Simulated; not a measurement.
# La3Ag3TaGe2, LDA: a self-consistent calculation at fixed positions

Program: an electronic-structure code (development build), plane waves with its own PAW datasets. The cell is a crystal's, with a point defect. It was generated, and needn't be a real material.

## Input

Lengths are in Å, energies in eV and positions fractional. Keys for the starting density, mixing and convergence are left out.

```yaml
crystal:
  lattice:
    - [7.353744, -0.057639, 0.046428]
    - [-3.726789, 6.499773, -0.056503]
    - [0.027435, -0.022714, 4.223133]
  atoms:
    - { symbol: La, position: [0.425633, 0.016236, 0.990748] }
    - { symbol: La, position: [0.588528, 0.571195, 0.983468] }
    - { symbol: La, position: [0.999311, 0.420518, 0.007762] }
    - { symbol: Ag, position: [0.772693, 0.008852, 0.512496] }
    - { symbol: Ag, position: [0.253242, 0.25353, 0.52138] }
    - { symbol: Ag, position: [0.017178, 0.762025, 0.488206] }
    - { symbol: Ta, position: [0.673518, 0.330203, 0.479276] }
    - { symbol: Ge, position: [0.339476, 0.677099, 0.515269] }
    - { symbol: Ge, position: [0.991044, 7.2e-05, 0.014391] }
kpoints:
  mp_grid: { grid: [3, 3, 4], shift: [0.5, 0.0, 0.0] }
magnetization:
  spin_polarized: false
scf:
  occupations: { method: fermi_dirac }
  lower_state_search: "off"
hamiltonian:
  pseudopotentials: { kind: paw }
  xc: lda
basis:
  ecutwfc: 420
```

## Result

- Free energy: -58718.1883 eV per cell, -6524.2431 eV per atom (its zero depends on the PAW datasets)
- Energy extrapolated to zero smearing: -58718.0600 eV per cell
- Valence electrons: 131
- k-points at the start of the run: 19
- Spin: not polarised

Electrons near each atom are the smooth valence density's integral over a sphere (radii in Å: La 1.40, Ag 1.40, Ta 1.40, Ge 1.40). The spheres may overlap, only waves up to 11 Å⁻¹ are summed, and the values aren't ionic charges.

| Atom | Electrons |
|---|---|
| La 1 | 8.37 |
| La 2 | 8.35 |
| La 3 | 8.38 |
| Ag 4 | 18.17 |
| Ag 5 | 18.13 |
| Ag 6 | 18.13 |
| Ta 7 | 11.38 |
| Ge 8 | 13.01 |
| Ge 9 | 12.96 |

Long-wave Fourier components of the smooth valence density, as its integral over the cell times exp(-iG·r), in electrons:

| h k l | d, Å | Re | Im |
|---|---|---|---|
| 0 1 0 | 6.470 | 13.1 | -0.57 |
| 1 -1 0 | 6.436 | 11.8 | 0.84 |
| 1 0 0 | 6.351 | 13.6 | -1.58 |
| 0 0 1 | 4.223 | -35.6 | 1.73 |
| 1 -2 0 | 3.746 | 9.02 | 19.3 |
| 1 1 0 | 3.696 | 13.8 | 18.9 |
| 2 -1 0 | 3.676 | 7.06 | -14.5 |
| 1 -1 1 | 3.557 | -1.59 | -1.19 |
| 0 1 -1 | 3.553 | -0.64 | -2.83 |
| 1 0 1 | 3.526 | 2.69 | 1.71 |
| 0 1 1 | 3.519 | 1.08 | -2.64 |
| 1 0 -1 | 3.507 | -2.01 | 7.56 |
| 1 -1 -1 | 3.505 | 5.35 | -4.40 |
| 0 2 0 | 3.235 | -3.49 | -1.57 |

This state isn't known to be the ground state.
